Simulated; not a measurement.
# Cu2Sc2O4, r2SCAN +U: a self-consistent calculation at fixed positions

Program: an electronic-structure code (development build), plane waves with its own PAW datasets. The cell matches entry 4000165 of the Crystallography Open Database, at 0.992 times its volume per atom.

## Input

Lengths are in Å, energies in eV and positions fractional. Keys for the starting density, mixing and convergence are left out.

```yaml
crystal:
  lattice:
    - [3.22266646, 0.0, 0.0]
    - [-1.61133323, 2.79090993, 0.0]
    - [0.0, 0.0, 11.38678807]
  atoms:
    - { symbol: Cu, position: [0.3333, 0.6667, 0.25] }
    - { symbol: Cu, position: [0.6666, 0.3333, 0.75] }
    - { symbol: Sc, position: [0.0, 0.0, 0.0] }
    - { symbol: Sc, position: [0.0, 0.0, 0.5] }
    - { symbol: O, position: [0.3333, 0.6667, 0.08976] }
    - { symbol: O, position: [0.6666, 0.3333, 0.58976] }
    - { symbol: O, position: [0.3333, 0.6667, 0.41024] }
    - { symbol: O, position: [0.6667, 0.3334, 0.91024] }
kpoints:
  mp_grid: { grid: [6, 6, 2], shift: [0.0, 0.0, 0.0] }
magnetization:
  spin_polarized: true
scf:
  occupations: { method: gaussian, width: 0.1826 }
hamiltonian:
  pseudopotentials: { kind: paw }
  xc: r2scan
  hubbard:
    projectors: all-electron-ortho-atomic
    sites:
      - { species: Cu, l: d, u_eff: 3.42 }
      - { species: O, l: p, u_eff: 2.82 }
total_charge: -1
basis:
  ecutwfc: 500
```

## Result

- Free energy: -19811.3425 eV per cell, -2476.4178 eV per atom (its zero depends on the PAW datasets)
- Energy extrapolated to zero smearing: -19811.3038 eV per cell
- Valence electrons: 85
- k-points at the start of the run: 40
- Spin: collinear, with every site's spin moment under 0.01 μB

Electrons near each atom are the smooth valence density's integral over a sphere (radii in Å: Cu 1.40, Sc 1.40, O 0.95). The spheres may overlap, only waves up to 11 Å⁻¹ are summed, and the values aren't ionic charges.

| Atom | Electrons |
|---|---|
| Cu 1 | 19.19 |
| Cu 2 | 19.19 |
| Sc 3 | 10.00 |
| Sc 4 | 10.00 |
| O 5 | 5.88 |
| O 6 | 5.88 |
| O 7 | 5.88 |
| O 8 | 5.88 |

Long-wave Fourier components of the smooth valence density, as its integral over the cell times exp(-iG·r), in electrons:

| h k l | d, Å | Re | Im |
|---|---|---|---|
| 0 0 2 | 5.693 | -7.24 | 0.00 |
| 0 0 4 | 2.847 | 29.6 | 0.00 |
| 1 0 0 | 2.791 | -11.0 | -0.01 |
| 1 -1 0 | 2.791 | -11.0 | -0.01 |
| 0 1 0 | 2.791 | -11.0 | 0.00 |
| 1 0 1 | 2.711 | -31.9 | -0.01 |
| 1 0 -1 | 2.711 | 31.9 | 0.01 |
| 1 -1 1 | 2.711 | 31.9 | 0.01 |
| 1 -1 -1 | 2.711 | -31.9 | -0.01 |
| 0 1 1 | 2.711 | 31.9 | 0.00 |
| 0 1 -1 | 2.711 | -31.9 | 0.00 |
| 1 0 2 | 2.506 | 20.5 | 0.01 |
| 1 0 -2 | 2.506 | 20.5 | 0.00 |
| 1 -1 2 | 2.506 | 20.5 | 0.00 |

This state isn't known to be the ground state.
